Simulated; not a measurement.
# Lu2Si2Al, a composed functional: a self-consistent calculation at fixed positions

Program: an electronic-structure code (development build), plane waves with its own PAW datasets. The cell is strained, with displaced atoms. It was generated, and needn't be a real material.

## Input

Lengths are in Å, energies in eV and positions fractional. Keys for the starting density, mixing and convergence are left out.

```yaml
crystal:
  lattice:
    - [0.005967, 0.031508, 3.991786]
    - [4.186357, -2.839914, 1.979875]
    - [4.170915, 2.82583, -1.967323]
  atoms:
    - { symbol: Lu, position: [0.490846, 0.711249, 0.728991] }
    - { symbol: Lu, position: [0.502177, 0.335228, 0.289189] }
    - { symbol: Si, position: [0.822962, 0.769708, 0.259514] }
    - { symbol: Si, position: [0.158064, 0.347445, 0.689357] }
    - { symbol: Al, position: [0.035444, 0.971801, 0.9748] }
kpoints:
  mp_grid: { grid: [6, 4, 4], shift: [0.0, 0.0, 0.5] }
magnetization:
  spin_polarized: false
scf:
  occupations: { method: fermi_dirac }
  lower_state_search: "off"
hamiltonian:
  pseudopotentials: { kind: paw }
  xc: { exchange: { rpbe: 0.87, b88: 0.13 }, correlation: pbe }
basis:
  ecutwfc: 420
```

## Result

- Free energy: -31315.6376 eV per cell, -6263.1275 eV per atom (its zero depends on the PAW datasets)
- Energy extrapolated to zero smearing: -31315.6002 eV per cell
- Valence electrons: 61
- k-points at the start of the run: 48
- Spin: not polarised

Electrons near each atom are the smooth valence density's integral over a sphere (radii in Å: Lu 1.40, Si 1.40, Al 1.40). The spheres may overlap, only waves up to 11 Å⁻¹ are summed, and the values aren't ionic charges.

| Atom | Electrons |
|---|---|
| Lu 1 | 23.04 |
| Lu 2 | 22.96 |
| Si 3 | 3.65 |
| Si 4 | 3.52 |
| Al 5 | 2.30 |

Long-wave Fourier components of the smooth valence density, as its integral over the cell times exp(-iG·r), in electrons:

| h k l | d, Å | Re | Im |
|---|---|---|---|
| 0 1 0 | 4.715 | -15.4 | 3.07 |
| 0 0 1 | 4.700 | -7.38 | 0.56 |
| 0 1 1 | 4.179 | -27.6 | 6.38 |
| 1 1 0 | 3.606 | 13.4 | -0.96 |
| 1 0 -1 | 3.598 | 3.42 | 0.42 |
| 1 0 0 | 3.293 | -34.0 | -0.89 |
| 1 1 -1 | 3.245 | -34.3 | 2.26 |
| 0 1 -1 | 2.848 | 31.4 | -1.91 |
| 1 1 1 | 2.587 | 25.8 | -4.62 |
| 1 -1 -1 | 2.586 | 26.8 | 6.03 |
| 1 2 0 | 2.568 | 20.6 | -5.61 |
| 1 0 -2 | 2.558 | 28.8 | 3.90 |
| 0 2 1 | 2.506 | 23.4 | -8.32 |
| 0 1 2 | 2.499 | 20.3 | -5.36 |

This state isn't known to be the ground state.
